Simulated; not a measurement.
# CoO3Ca, a composed functional: a self-consistent calculation at fixed positions

Program: an electronic-structure code (development build), plane waves with its own PAW datasets. The cell is a crystal's, with a point defect. It was generated, and needn't be a real material.

## Input

Lengths are in Å, energies in eV and positions fractional. Keys for the starting density, mixing and convergence are left out.

```yaml
crystal:
  lattice:
    - [2.452078, 2.307737, 0.005548]
    - [2.468995, -2.325676, -0.020796]
    - [1.596919, -0.067736, -10.354141]
  atoms:
    - { symbol: Co, position: [0.74564, 0.759866, 0.4831] }
    - { symbol: O, position: [0.228935, 0.169548, 0.503613] }
    - { symbol: O, position: [0.853989, 0.832127, 0.31382] }
    - { symbol: Ca, position: [0.178674, 0.184026, 0.730811] }
    - { symbol: O, position: [0.751584, 0.789587, 0.670934] }
kpoints:
  mp_grid: { grid: [5, 5, 2], shift: [0.5, 0.0, 0.5] }
magnetization:
  spin_polarized: false
scf:
  occupations: { method: fermi_dirac }
  lower_state_search: "off"
hamiltonian:
  pseudopotentials: { kind: paw }
  xc: { exchange: r2scan, correlation: pbesol }
basis:
  ecutwfc: 500
```

## Result

- Free energy: -8666.3624 eV per cell, -1733.2725 eV per atom (its zero depends on the PAW datasets)
- Energy extrapolated to zero smearing: -8666.2488 eV per cell
- Valence electrons: 45
- k-points at the start of the run: 25
- Spin: not polarised

Electrons near each atom are the smooth valence density's integral over a sphere (radii in Å: Co 1.39, O 0.95, Ca 1.40). The spheres may overlap, only waves up to 11 Å⁻¹ are summed, and the values aren't ionic charges.

| Atom | Electrons |
|---|---|
| Co 1 | 16.60 |
| O 2 | 5.47 |
| O 3 | 5.40 |
| Ca 4 | 8.56 |
| O 5 | 5.69 |

Long-wave Fourier components of the smooth valence density, as the integral over the cell of the density times exp(-iG·r), in electrons:

| h k l | d, Å | Re | Im |
|---|---|---|---|
| 0 0 1 | 10.349 | -28.6 | 7.23 |
| 0 0 2 | 5.174 | 5.42 | 0.01 |
| 0 0 3 | 3.450 | -5.56 | -8.51 |
| 0 1 0 | 3.363 | 9.13 | 12.0 |
| 1 0 0 | 3.345 | 5.78 | 11.4 |
| 0 1 1 | 3.313 | 1.58 | -10.5 |
| 1 0 1 | 3.279 | 4.21 | -11.1 |
| 1 0 -1 | 3.095 | -7.37 | -11.0 |
| 0 1 -1 | 3.095 | -10.9 | -12.7 |
| 0 1 2 | 2.982 | -4.43 | 8.16 |
| 1 0 2 | 2.944 | -6.63 | 8.75 |
| 1 0 -2 | 2.691 | -1.06 | 6.24 |
| 0 1 -2 | 2.681 | 1.65 | 7.58 |
| 0 0 4 | 2.587 | 17.1 | 6.45 |

This state isn't known to be the ground state. Spin polarisation was switched off, and a magnetic state may lie much lower.
